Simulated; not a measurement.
# Cs2InAgCl6, a composed functional: a self-consistent calculation at fixed positions

Program: an electronic-structure code (development build), plane waves with its own PAW datasets. The cell matches entry 1546186 of the Crystallography Open Database, at 0.991 times its volume per atom.

## Input

Lengths are in Å, energies in eV and positions fractional. Keys for the starting density, mixing and convergence are left out.

```yaml
crystal:
  lattice:
    - [0.0, 5.218375, 5.218375]
    - [5.218375, 0.0, 5.218375]
    - [5.218375, 5.218375, 0.0]
  atoms:
    - { symbol: Cs, position: [0.25, 0.25, 0.25] }
    - { symbol: Cs, position: [0.75, 0.75, 0.75] }
    - { symbol: In, position: [0.0, 0.0, 0.0] }
    - { symbol: Ag, position: [0.5, 0.5, 0.5] }
    - { symbol: Cl, position: [0.76021, 0.23979, 0.23979] }
    - { symbol: Cl, position: [0.23979, 0.76021, 0.23979] }
    - { symbol: Cl, position: [0.23979, 0.76021, 0.76021] }
    - { symbol: Cl, position: [0.76021, 0.23979, 0.76021] }
    - { symbol: Cl, position: [0.23979, 0.23979, 0.76021] }
    - { symbol: Cl, position: [0.76021, 0.76021, 0.23979] }
kpoints:
  mp_grid: { grid: [2, 2, 2], shift: [0, 0, 0] }
magnetization:
  spin_polarized: false
scf:
  occupations: { method: fermi_dirac }
hamiltonian:
  pseudopotentials: { kind: paw }
  xc: { exchange: pbe, correlation: pbe, exx: { coeff: 0.352 } }
basis:
  ecutwfc: 420
```

## Result

The hybrid ran on the mesh above. Its free energy and density were then corrected to a 3×3×3 mesh, by adding the change that a PBE run showed between the two meshes.

- Free energy: -31048.8255 eV per cell, -3104.8826 eV per atom (its zero depends on the PAW datasets)
- Valence electrons: 92
- k-points at the start of the run: 3
- Spin: not polarised

Electrons near each atom are the smooth valence density's integral over a sphere (radii in Å: Cs 1.40, In 1.40, Ag 1.40, Cl 1.28). The spheres may overlap, only waves up to 11 Å⁻¹ are summed, and the values aren't ionic charges.

| Atom | Electrons |
|---|---|
| Cs 1 | 6.68 |
| Cs 2 | 6.68 |
| In 3 | 11.38 |
| Ag 4 | 17.89 |
| Cl 5 | 6.27 |
| Cl 6 | 6.27 |
| Cl 7 | 6.27 |
| Cl 8 | 6.27 |
| Cl 9 | 6.27 |
| Cl 10 | 6.27 |

Long-wave Fourier components of the smooth valence density, as its integral over the cell times exp(-iG·r), in electrons:

| h k l | d, Å | Re | Im |
|---|---|---|---|
| 0 0 1 | 6.026 | -3.72 | 0.00 |
| 0 1 0 | 6.026 | -3.72 | 0.00 |
| 1 0 0 | 6.026 | -3.72 | 0.00 |
| 1 1 1 | 6.026 | -3.72 | 0.00 |
| 0 1 1 | 5.218 | 26.1 | 0.00 |
| 1 0 1 | 5.218 | 26.1 | 0.00 |
| 1 1 0 | 5.218 | 26.1 | 0.00 |
| 1 2 1 | 3.690 | 22.5 | 0.00 |
| 2 1 1 | 3.690 | 22.5 | 0.00 |
| 0 1 -1 | 3.690 | 22.5 | 0.00 |
| 1 0 -1 | 3.690 | 22.5 | 0.00 |
| 1 1 2 | 3.690 | 22.5 | 0.00 |
| 1 -1 0 | 3.690 | 22.5 | 0.00 |
| 1 1 -1 | 3.147 | -5.85 | 0.00 |

This state isn't known to be the ground state.
